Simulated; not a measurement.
# Sb2PtSe2, PBE: a self-consistent calculation at fixed positions

Program: an electronic-structure code (development build), plane waves with its own PAW datasets. The cell is a known structure type with other elements put in, at an estimated volume. It was generated, and needn't be a real material.

## Input

Lengths are in Å, energies in eV and positions fractional. Keys for the starting density, mixing and convergence are left out.

```yaml
crystal:
  lattice:
    - [1.977669, 3.425417, 0.0]
    - [-1.977669, 3.425417, 0.0]
    - [0.0, -2.283611, 9.457096]
  atoms:
    - { symbol: Sb, position: [0.39, 0.39, 0.17] }
    - { symbol: Sb, position: [0.5988, 0.5988, 0.7964] }
    - { symbol: Pt, position: [0.208, 0.208, 0.624] }
    - { symbol: Se, position: [0.779, 0.779, 0.337] }
    - { symbol: Se, position: [0.9951, 0.9951, 0.9853] }
kpoints:
  mp_grid: { grid: [5, 5, 2], shift: [0.0, 0.0, 0.0] }
magnetization:
  spin_polarized: false
scf:
  occupations: { method: fermi_dirac, width: 0.076 }
  lower_state_search: "off"
hamiltonian:
  pseudopotentials: { kind: paw }
  xc: pbe
basis:
  ecutwfc: 420
```

## Result

- Free energy: -36430.1817 eV per cell, -7286.0363 eV per atom (its zero depends on the PAW datasets)
- Energy extrapolated to zero smearing: -36430.1694 eV per cell
- Valence electrons: 80
- k-points at the start of the run: 18
- Spin: not polarised

Electrons near each atom are the smooth valence density's integral over a sphere (radii in Å: Sb 1.40, Pt 1.40, Se 1.40). The spheres may overlap, only waves up to 11 Å⁻¹ are summed, and the values aren't ionic charges.

| Atom | Electrons |
|---|---|
| Sb 1 | 12.95 |
| Sb 2 | 12.95 |
| Pt 3 | 16.74 |
| Se 4 | 14.88 |
| Se 5 | 15.02 |

Long-wave Fourier components of the smooth valence density, as its integral over the cell times exp(-iG·r), in electrons:

| h k l | d, Å | Re | Im |
|---|---|---|---|
| 0 0 1 | 9.457 | 5.89 | 1.51 |
| 0 0 2 | 4.729 | -8.84 | -3.57 |
| 0 1 0 | 3.401 | 1.61 | -0.33 |
| 1 0 0 | 3.401 | 1.61 | -0.33 |
| 1 1 -1 | 3.401 | 1.60 | 0.32 |
| 0 1 -1 | 3.330 | -4.66 | 0.77 |
| 1 0 -1 | 3.330 | -4.66 | 0.77 |
| 1 1 0 | 3.330 | -4.66 | -0.78 |
| 0 0 3 | 3.152 | 13.8 | 5.08 |
| 1 1 -2 | 3.084 | 9.30 | -1.47 |
| 0 1 1 | 3.084 | 9.30 | 1.47 |
| 1 0 1 | 3.084 | 9.30 | 1.47 |
| 0 1 -2 | 2.933 | 46.2 | -8.47 |
| 1 0 -2 | 2.933 | 46.2 | -8.47 |

This state isn't known to be the ground state.
